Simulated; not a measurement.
# Rh6Zn2, a composed functional: a self-consistent calculation at fixed positions

Program: an electronic-structure code (development build), plane waves with its own PAW datasets. The cell is a known structure type with other elements put in, then strained and with its atoms displaced. It was generated, and needn't be a real material.

## Input

Lengths are in Å, energies in eV and positions fractional. Keys for the starting density, mixing and convergence are left out.

```yaml
crystal:
  lattice:
    - [-0.214366, 0.090423, 5.652038]
    - [4.699963, -3.355753, 2.601854]
    - [4.854916, 3.271851, -2.947069]
  atoms:
    - { symbol: Rh, position: [0.490598, 0.007271, 0.50087] }
    - { symbol: Rh, position: [0.020578, 0.975895, 0.508407] }
    - { symbol: Rh, position: [0.531421, 0.491279, 0.009522] }
    - { symbol: Rh, position: [0.006281, 0.498338, 0.018227] }
    - { symbol: Zn, position: [0.51808, 0.976999, 0.022737] }
    - { symbol: Rh, position: [0.49072, 0.511901, 0.490579] }
    - { symbol: Rh, position: [0.010184, 0.491426, 0.504929] }
    - { symbol: Zn, position: [0.990023, 0.008161, 0.990738] }
kpoints:
  mp_grid: { grid: [4, 3, 4], shift: [0.5, 0.5, 0.5] }
magnetization:
  spin_polarized: false
scf:
  occupations: { method: fermi_dirac }
  lower_state_search: "off"
hamiltonian:
  pseudopotentials: { kind: paw }
  xc: { exchange: b88, correlation: none }
basis:
  ecutwfc: 420
```

## Result

- Free energy: -44702.3303 eV per cell, -5587.7913 eV per atom (its zero depends on the PAW datasets)
- Energy extrapolated to zero smearing: -44701.9943 eV per cell
- Valence electrons: 126
- k-points at the start of the run: 24
- Spin: not polarised

Electrons near each atom are the smooth valence density's integral over a sphere (radii in Å: Rh 1.40, Zn 1.40). The spheres may overlap, only waves up to 11 Å⁻¹ are summed, and the values aren't ionic charges.

| Atom | Electrons |
|---|---|
| Rh 1 | 15.73 |
| Rh 2 | 15.74 |
| Rh 3 | 15.74 |
| Rh 4 | 15.75 |
| Zn 5 | 10.82 |
| Rh 6 | 15.72 |
| Rh 7 | 15.73 |
| Zn 8 | 10.82 |

Long-wave Fourier components of the smooth valence density, as its integral over the cell times exp(-iG·r), in electrons:

| h k l | d, Å | Re | Im |
|---|---|---|---|
| 0 1 0 | 5.531 | -8.43 | 1.88 |
| 0 0 1 | 5.449 | -8.35 | -2.99 |
| 1 0 -1 | 5.018 | 0.12 | 5.23 |
| 0 1 1 | 4.767 | -7.46 | 1.05 |
| 1 1 0 | 4.704 | -0.14 | -1.74 |
| 1 0 0 | 4.384 | 0.20 | -0.32 |
| 1 1 -1 | 4.255 | 0.21 | -3.87 |
| 0 1 -1 | 3.357 | -5.63 | -3.69 |
| 1 -1 -1 | 3.341 | 0.07 | 0.59 |
| 1 0 -2 | 3.248 | -0.01 | 0.65 |
| 1 1 1 | 3.124 | -0.07 | 0.41 |
| 1 2 0 | 3.105 | 0.04 | 2.66 |
| 0 2 1 | 2.890 | -3.98 | -1.05 |
| 1 -1 -2 | 2.860 | 0.01 | -5.68 |

This state isn't known to be the ground state.
